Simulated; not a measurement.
# Ta5As4, r2SCAN: a self-consistent calculation at fixed positions

Program: an electronic-structure code (development build), plane waves with its own PAW datasets. The cell matches entry 8104117 of the Crystallography Open Database, at 0.982 times its volume per atom.

## Input

Lengths are in Å, energies in eV and positions fractional. Keys for the starting density, mixing and convergence are left out.

```yaml
crystal:
  lattice:
    - [0.0, 0.0, 3.408958]
    - [4.869266, -4.869266, 1.704479]
    - [4.869266, 4.869266, -1.704479]
  atoms:
    - { symbol: Ta, position: [0.0, 0.0, 0.0] }
    - { symbol: As, position: [0.284, 0.7678, 0.3358] }
    - { symbol: As, position: [0.0518, 0.6642, 0.7678] }
    - { symbol: As, position: [0.716, 0.2322, 0.6642] }
    - { symbol: As, position: [0.9482, 0.3358, 0.2322] }
    - { symbol: Ta, position: [0.3682, 0.9368, 0.6732] }
    - { symbol: Ta, position: [0.305, 0.3268, 0.9368] }
    - { symbol: Ta, position: [0.6318, 0.0632, 0.3268] }
    - { symbol: Ta, position: [0.695, 0.6732, 0.0632] }
kpoints:
  mp_grid: { grid: [6, 3, 3], shift: [0.0, 0.0, 0.0] }
magnetization:
  spin_polarized: false
scf:
  occupations: { method: methfessel_paxton, width: 0.0223 }
  lower_state_search: "off"
hamiltonian:
  pseudopotentials: { kind: paw }
  xc: r2scan
basis:
  ecutwfc: 500
```

## Result

- Free energy: -69185.1701 eV per cell, -7687.2411 eV per atom (its zero depends on the PAW datasets)
- Energy extrapolated to zero smearing: -69185.1699 eV per cell
- Valence electrons: 125
- k-points at the start of the run: 28
- Spin: not polarised

Electrons near each atom are the smooth valence density's integral over a sphere (radii in Å: Ta 1.40, As 1.40). The spheres may overlap, only waves up to 11 Å⁻¹ are summed, and the values aren't ionic charges.

| Atom | Electrons |
|---|---|
| Ta 1 | 11.48 |
| As 2 | 14.46 |
| As 3 | 14.46 |
| As 4 | 14.46 |
| As 5 | 14.46 |
| Ta 6 | 11.39 |
| Ta 7 | 11.39 |
| Ta 8 | 11.39 |
| Ta 9 | 11.39 |

Long-wave Fourier components of the smooth valence density, as its integral over the cell times exp(-iG·r), in electrons:

| h k l | d, Å | Re | Im |
|---|---|---|---|
| 0 0 1 | 6.886 | 10.5 | 0.00 |
| 0 1 0 | 6.886 | 10.5 | 0.00 |
| 0 1 1 | 4.869 | -9.77 | 0.00 |
| 0 1 -1 | 4.869 | -9.77 | 0.00 |
| 0 0 2 | 3.443 | -21.9 | 0.00 |
| 0 2 0 | 3.443 | -21.9 | 0.00 |
| 1 0 0 | 3.217 | 8.10 | 0.00 |
| 1 0 -1 | 3.217 | 8.09 | 0.00 |
| 1 1 0 | 3.217 | 8.09 | 0.00 |
| 1 1 -1 | 3.217 | 8.09 | 0.00 |
| 0 1 2 | 3.080 | -4.50 | 0.00 |
| 0 1 -2 | 3.080 | 13.5 | 0.00 |
| 0 2 1 | 3.080 | 13.5 | 0.00 |
| 0 2 -1 | 3.080 | -4.50 | 0.00 |

This state isn't known to be the ground state.
